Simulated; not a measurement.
# Er7Te2Ni2, a composed functional: a self-consistent calculation at fixed positions

Program: an electronic-structure code (development build), plane waves with its own PAW datasets. The cell is a crystal's, with a point defect. It was generated, and needn't be a real material.

## Input

Lengths are in Å, energies in eV and positions fractional. Keys for the starting density, mixing and convergence are left out.

```yaml
crystal:
  lattice:
    - [0.004927, 3.707691, 0.060979]
    - [7.513632, -1.769017, 4.595149]
    - [7.538544, 1.788717, -4.627644]
  atoms:
    - { symbol: Er, position: [0.332312, 0.819034, 0.181303] }
    - { symbol: Er, position: [0.949732, 0.125324, 0.25113] }
    - { symbol: Er, position: [0.948382, 0.754089, 0.87235] }
    - { symbol: Er, position: [0.587488, 0.742214, 0.555668] }
    - { symbol: Er, position: [0.601727, 0.441238, 0.265035] }
    - { symbol: Er, position: [0.742491, 0.100784, 0.637875] }
    - { symbol: Er, position: [0.73849, 0.369705, 0.899387] }
    - { symbol: Te, position: [0.087724, 0.076738, 0.923255] }
    - { symbol: Ni, position: [0.971966, 0.478402, 0.516389] }
    - { symbol: Ni, position: [0.247975, 0.990638, 0.488491] }
    - { symbol: Te, position: [0.24553, 0.510613, 0.013579] }
kpoints:
  mp_grid: { grid: [5, 3, 3], shift: [0.0, 0.5, 0.0] }
magnetization:
  spin_polarized: false
scf:
  occupations: { method: fermi_dirac }
  lower_state_search: "off"
hamiltonian:
  pseudopotentials: { kind: paw }
  xc: { exchange: b88, correlation: pbe }
basis:
  ecutwfc: 420
```

## Result

- Free energy: -110530.7927 eV per cell, -10048.2539 eV per atom (its zero depends on the PAW datasets)
- Energy extrapolated to zero smearing: -110528.9862 eV per cell
- Valence electrons: 222
- k-points at the start of the run: 23
- Spin: not polarised

Electrons near each atom are the smooth valence density's integral over a sphere (radii in Å: Er 1.40, Te 1.40, Ni 1.38). The spheres may overlap, only waves up to 11 Å⁻¹ are summed, and the values aren't ionic charges.

| Atom | Electrons |
|---|---|
| Er 1 | 20.05 |
| Er 2 | 20.21 |
| Er 3 | 20.36 |
| Er 4 | 20.08 |
| Er 5 | 20.20 |
| Er 6 | 20.13 |
| Er 7 | 20.30 |
| Te 8 | 14.35 |
| Ni 9 | 17.29 |
| Ni 10 | 17.78 |
| Te 11 | 14.75 |

Long-wave Fourier components of the smooth valence density, as the integral over the cell of the density times exp(-iG·r), in electrons:

| h k l | d, Å | Re | Im |
|---|---|---|---|
| 0 0 1 | 7.915 | -2.09 | -3.94 |
| 0 1 0 | 7.884 | 4.48 | 3.37 |
| 0 1 1 | 7.526 | -23.6 | 0.99 |
| 0 1 -1 | 4.640 | -11.8 | -8.09 |
| 0 1 2 | 4.422 | 0.13 | -1.23 |
| 0 2 1 | 4.405 | -5.61 | 0.16 |
| 0 0 2 | 3.957 | 18.3 | 2.63 |
| 0 2 0 | 3.942 | 19.6 | 2.26 |
| 0 2 2 | 3.763 | 7.84 | 3.74 |
| 1 0 1 | 3.601 | -11.4 | 3.41 |
| 1 -1 0 | 3.596 | -12.3 | -4.51 |
| 1 0 0 | 3.481 | 18.0 | 17.6 |
| 1 -1 1 | 3.404 | 15.0 | -18.0 |
| 1 1 1 | 3.161 | -0.55 | -4.95 |

This state isn't known to be the ground state. Spin polarisation was switched off, and a magnetic state may lie much lower.
